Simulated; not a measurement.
# WFeBa2O6, PBE: a self-consistent calculation at fixed positions

Program: an electronic-structure code (development build), plane waves with its own PAW datasets. The cell matches entry 1531103 of the Crystallography Open Database, at 0.984 times its volume per atom.

## Input

Lengths are in Å, energies in eV and positions fractional. Keys for the starting density, mixing and convergence are left out.

```yaml
crystal:
  lattice:
    - [-2.857138, 2.857138, 4.033952]
    - [2.857138, -2.857138, 4.033952]
    - [2.857138, 2.857138, -4.033952]
  atoms:
    - { symbol: W, position: [0.0, 0.0, 0.0] }
    - { symbol: Fe, position: [0.5, 0.5, 0.0] }
    - { symbol: Ba, position: [0.75, 0.25, 0.5] }
    - { symbol: Ba, position: [0.25, 0.75, 0.5] }
    - { symbol: O, position: [0.24, 0.238, 0.478] }
    - { symbol: O, position: [0.238, 0.76, 0.998] }
    - { symbol: O, position: [0.76, 0.762, 0.522] }
    - { symbol: O, position: [0.762, 0.24, 0.002] }
    - { symbol: O, position: [0.236, 0.236, 0.0] }
    - { symbol: O, position: [0.764, 0.764, 0.0] }
kpoints:
  mp_grid: { grid: [4, 4, 5], shift: [0.5, 0.5, 0.0] }
magnetization:
  spin_polarized: false
scf:
  occupations: { method: fermi_dirac }
  lower_state_search: "off"
hamiltonian:
  pseudopotentials: { kind: paw }
  xc: pbe
basis:
  ecutwfc: 420
```

## Result

- Free energy: -30176.7362 eV per cell, -3017.6736 eV per atom (its zero depends on the PAW datasets)
- Energy extrapolated to zero smearing: -30176.7105 eV per cell
- Valence electrons: 86
- k-points at the start of the run: 40
- Spin: not polarised

Electrons near each atom are the smooth valence density's integral over a sphere (radii in Å: W 1.40, Fe 1.40, Ba 1.40, O 0.95). The spheres may overlap, only waves up to 11 Å⁻¹ are summed, and the values aren't ionic charges.

| Atom | Electrons |
|---|---|
| W 1 | 13.56 |
| Fe 2 | 15.61 |
| Ba 3 | 7.42 |
| Ba 4 | 7.42 |
| O 5 | 5.73 |
| O 6 | 5.73 |
| O 7 | 5.73 |
| O 8 | 5.73 |
| O 9 | 5.74 |
| O 10 | 5.74 |

Long-wave Fourier components of the smooth valence density, as its integral over the cell times exp(-iG·r), in electrons:

| h k l | d, Å | Re | Im |
|---|---|---|---|
| 0 1 0 | 4.663 | -0.99 | 0.00 |
| 0 1 -1 | 4.663 | -0.99 | 0.00 |
| 1 0 0 | 4.663 | -0.99 | 0.00 |
| 1 0 -1 | 4.663 | -0.99 | 0.00 |
| 0 0 1 | 4.041 | 22.1 | 0.00 |
| 1 -1 0 | 4.041 | 22.1 | 0.00 |
| 1 1 -1 | 4.034 | 22.2 | 0.00 |
| 1 -1 1 | 2.857 | 15.5 | 0.00 |
| 1 -1 -1 | 2.857 | 15.5 | 0.00 |
| 0 2 -1 | 2.855 | 15.5 | 0.00 |
| 1 1 0 | 2.855 | 15.5 | 0.00 |
| 1 1 -2 | 2.855 | 15.5 | 0.00 |
| 2 0 -1 | 2.855 | 15.5 | 0.00 |
| 0 1 1 | 2.436 | -5.06 | 0.00 |

This state isn't known to be the ground state.
